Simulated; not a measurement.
# Mg2C4Si4, r2SCAN: a self-consistent calculation at fixed positions

Program: an electronic-structure code (development build), plane waves with its own PAW datasets. The cell is a known structure type with other elements put in, then strained and with its atoms displaced. It was generated, and needn't be a real material.

## Input

Lengths are in Å, energies in eV and positions fractional. Keys for the starting density, mixing and convergence are left out.

```yaml
crystal:
  lattice:
    - [6.106699, 0.022169, 0.261463]
    - [0.022169, 6.088912, 0.109739]
    - [0.153493, 0.064423, 3.623217]
  atoms:
    - { symbol: Mg, position: [0.993443, 0.013785, 0.021839] }
    - { symbol: Mg, position: [0.508204, 0.488515, 0.993406] }
    - { symbol: C, position: [0.175477, 0.685094, 0.48507] }
    - { symbol: C, position: [0.31887, 0.169068, 0.516328] }
    - { symbol: C, position: [0.814377, 0.315213, 0.505642] }
    - { symbol: C, position: [0.680431, 0.826924, 0.504808] }
    - { symbol: Si, position: [0.372194, 0.877323, 0.009212] }
    - { symbol: Si, position: [0.123741, 0.376859, 0.99411] }
    - { symbol: Si, position: [0.623389, 0.119581, 0.990058] }
    - { symbol: Si, position: [0.876064, 0.620055, 0.98758] }
kpoints:
  mp_grid: { grid: [3, 3, 5], shift: [0.5, 0.0, 0.5] }
magnetization:
  spin_polarized: false
scf:
  occupations: { method: fermi_dirac }
  lower_state_search: "off"
hamiltonian:
  pseudopotentials: { kind: paw }
  xc: r2scan
basis:
  ecutwfc: 500
```

## Result

- Free energy: -7394.4133 eV per cell, -739.4413 eV per atom (its zero depends on the PAW datasets)
- Energy extrapolated to zero smearing: -7394.3425 eV per cell
- Valence electrons: 52
- k-points at the start of the run: 23
- Spin: not polarised

Electrons near each atom are the smooth valence density's integral over a sphere (radii in Å: Mg 1.40, C 1.06, Si 1.40). The spheres may overlap, only waves up to 11 Å⁻¹ are summed, and the values aren't ionic charges.

| Atom | Electrons |
|---|---|
| Mg 1 | 9.33 |
| Mg 2 | 9.31 |
| C 3 | 3.25 |
| C 4 | 3.25 |
| C 5 | 3.27 |
| C 6 | 3.24 |
| Si 7 | 3.45 |
| Si 8 | 3.47 |
| Si 9 | 3.52 |
| Si 10 | 3.44 |

Long-wave Fourier components of the smooth valence density, as its integral over the cell times exp(-iG·r), in electrons:

| h k l | d, Å | Re | Im |
|---|---|---|---|
| 1 0 0 | 6.090 | 0.06 | 0.87 |
| 0 1 0 | 6.086 | 0.54 | -1.39 |
| 1 1 0 | 4.316 | 9.88 | -0.22 |
| 1 -1 0 | 4.294 | 9.32 | -0.22 |
| 0 0 1 | 3.612 | 10.9 | -0.34 |
| 1 0 1 | 3.229 | -0.30 | -0.84 |
| 0 1 1 | 3.155 | -0.01 | -2.39 |
| 0 1 -1 | 3.059 | -0.85 | -0.04 |
| 2 0 0 | 3.045 | 8.26 | -0.37 |
| 0 2 0 | 3.043 | 8.59 | -0.27 |
| 1 0 -1 | 2.997 | 0.15 | 1.95 |
| 1 1 1 | 2.894 | 13.4 | -1.35 |
| 1 -1 1 | 2.813 | 13.8 | -0.18 |
| 2 1 0 | 2.729 | 3.30 | 0.39 |

This state isn't known to be the ground state.
